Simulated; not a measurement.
# CuC2N2S2, PBE: a self-consistent calculation at fixed positions

Program: an electronic-structure code (development build), plane waves with its own PAW datasets. The cell is a slab in vacuum. It was generated, and needn't be a real material.

## Input

Lengths are in Å, energies in eV and positions fractional. Keys for the starting density, mixing and convergence are left out.

```yaml
crystal:
  lattice:
    - [6.82833, 0.0, 0.0]
    - [-2.001884, 5.393848, 0.0]
    - [0.0, 0.0, 16.099098]
  atoms:
    - { symbol: Cu, position: [0.033678, 0.981639, 0.028049], spin: 1.0 }
    - { symbol: C, position: [0.356214, 0.389965, 0.133143] }
    - { symbol: C, position: [0.922417, 0.365221, 0.121435] }
    - { symbol: "N", position: [0.941785, 0.208017, 0.081726] }
    - { symbol: "N", position: [0.346666, 0.557538, 0.168327] }
    - { symbol: S, position: [0.362497, 0.135656, 0.076773] }
    - { symbol: S, position: [0.899278, 0.616905, 0.171013] }
kpoints:
  mp_grid: { grid: [3, 4, 1], shift: [0.0, 0.5, 0.0] }
magnetization:
  spin_polarized: true
scf:
  occupations: { method: fermi_dirac, width: 0.0226 }
hamiltonian:
  pseudopotentials: { kind: paw }
  xc: pbe
basis:
  ecutwfc: 420
```

## Result

- Free energy: -9694.4076 eV per cell, -1384.9154 eV per atom (its zero depends on the PAW datasets)
- Energy extrapolated to zero smearing: -9694.4072 eV per cell
- Valence electrons: 49
- k-points at the start of the run: 6
- Spin: collinear
- Total spin moment of the cell: about 1.0 μB

Electrons near each atom are the smooth valence density's integral over a sphere (radii in Å: Cu 1.40, C 1.06, N 1.02, S 1.32). The spheres may overlap, only waves up to 11 Å⁻¹ are summed, and the values aren't ionic charges. The spin moments are the program's own, from other spheres that don't overlap.

| Atom | Electrons | Spin moment, μB |
|---|---|---|
| Cu 1 | 18.51 | 0.22 |
| C 2 | 4.86 | 0.00 |
| C 3 | 4.81 | -0.01 |
| N 4 | 5.44 | 0.04 |
| N 5 | 5.30 | 0.02 |
| S 6 | 5.47 | 0.09 |
| S 7 | 5.36 | 0.12 |

Long-wave Fourier components of the smooth valence density, as the integral over the cell of the density times exp(-iG·r), in electrons:

| h k l | d, Å | Re | Im |
|---|---|---|---|
| 0 0 1 | 16.099 | 38.5 | -23.6 |
| 0 0 2 | 8.050 | 16.8 | -30.6 |
| 1 0 0 | 6.402 | 20.4 | -7.93 |
| 1 0 1 | 5.949 | 15.6 | -11.8 |
| 1 0 -1 | 5.949 | 22.2 | -1.39 |
| 0 1 0 | 5.394 | 8.92 | -5.72 |
| 0 0 3 | 5.366 | 1.70 | -21.6 |
| 0 1 1 | 5.114 | 11.1 | -0.88 |
| 0 1 -1 | 5.114 | 15.8 | -10.7 |
| 1 -1 0 | 5.089 | 16.5 | -3.71 |
| 1 0 2 | 5.010 | 11.1 | -12.2 |
| 1 0 -2 | 5.010 | 20.3 | 4.92 |
| 1 -1 1 | 4.852 | 16.3 | -7.24 |
| 1 -1 -1 | 4.852 | 15.5 | -0.84 |

This state isn't known to be the ground state.
